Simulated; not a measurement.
# GaHf3Ni4, r2SCAN: a self-consistent calculation at fixed positions

Program: an electronic-structure code (development build), plane waves with its own PAW datasets. The system is an isolated atom, molecule or cluster in a periodic box.

## Input

Lengths are in Å, energies in eV and positions fractional. Keys for the starting density, mixing and convergence are left out.

```yaml
crystal:
  lattice:
    - [12.71309, 0.0, 0.0]
    - [0.0, 12.786517, 0.0]
    - [0.0, 0.0, 12.718398]
  atoms:
    - { symbol: Ga, position: [0.50970779, 0.469640031, 0.503756344] }
    - { symbol: Hf, position: [0.310831099, 0.463587991, 0.373599556] }
    - { symbol: Ni, position: [0.367494649, 0.616987985, 0.490075585], spin: 2 }
    - { symbol: Ni, position: [0.44940276, 0.309046146, 0.381107423], spin: 2 }
    - { symbol: Hf, position: [0.388979756, 0.55963189, 0.689298643] }
    - { symbol: Ni, position: [0.488433742, 0.535317732, 0.310701357], spin: 2 }
    - { symbol: Hf, position: [0.551575394, 0.690953854, 0.421679864] }
    - { symbol: Ni, position: [0.689168901, 0.536688835, 0.437536947], spin: 2 }
kpoints:
  mp_grid: { grid: [1, 1, 1], shift: [0.0, 0.0, 0.0] }
magnetization:
  spin_polarized: true
scf:
  occupations: { method: fermi_dirac, width: 0.0738 }
hamiltonian:
  pseudopotentials: { kind: paw }
  xc: r2scan
total_charge: -1
basis:
  ecutwfc: 500
```

## Result

- Free energy: -74352.3855 eV per cell, -9294.0482 eV per atom (its zero depends on the PAW datasets)
- Energy extrapolated to zero smearing: -74352.3689 eV per cell
- Valence electrons: 164
- k-points at the start of the run: 1
- Spin: collinear
- Total spin moment of the cell: about 0.0 μB

Electrons near each atom are the smooth valence density's integral over a sphere (radii in Å: Ga 1.40, Hf 1.40, Ni 1.38). The spheres may overlap, only waves up to 11 Å⁻¹ are summed, and the values aren't ionic charges. The spin moments are the program's own, from other spheres that don't overlap.

| Atom | Electrons | Spin moment, μB |
|---|---|---|
| Ga 1 | 11.93 | -0.02 |
| Hf 2 | 23.78 | -0.14 |
| Ni 3 | 17.54 | 0.18 |
| Ni 4 | 17.15 | 0.79 |
| Hf 5 | 23.67 | -0.73 |
| Ni 6 | 17.42 | -0.13 |
| Hf 7 | 23.75 | -0.14 |
| Ni 8 | 17.19 | 0.69 |

Long-wave Fourier components of the smooth valence density, as its integral over the cell times exp(-iG·r), in electrons:

| h k l | d, Å | Re | Im |
|---|---|---|---|
| 0 1 0 | 12.787 | -124 | 28.1 |
| 0 0 1 | 12.718 | -116 | -42.7 |
| 1 0 0 | 12.713 | -119 | -34.5 |
| 0 1 1 | 9.017 | 78.2 | 4.98 |
| 0 1 -1 | 9.017 | 91.5 | -49.3 |
| 1 1 0 | 9.015 | 78.8 | 8.43 |
| 1 -1 0 | 9.015 | 91.4 | 52.2 |
| 1 0 1 | 8.991 | 85.2 | 47.1 |
| 1 0 -1 | 8.991 | 80.1 | -13.8 |
| 1 1 1 | 7.355 | -49.1 | 2.15 |
| 1 1 -1 | 7.355 | -51.8 | 2.73 |
| 1 -1 1 | 7.355 | -67.7 | -63.5 |
| 1 -1 -1 | 7.355 | -56.9 | 1.68 |
| 0 2 0 | 6.393 | 51.3 | -37.2 |

This state isn't known to be the ground state.
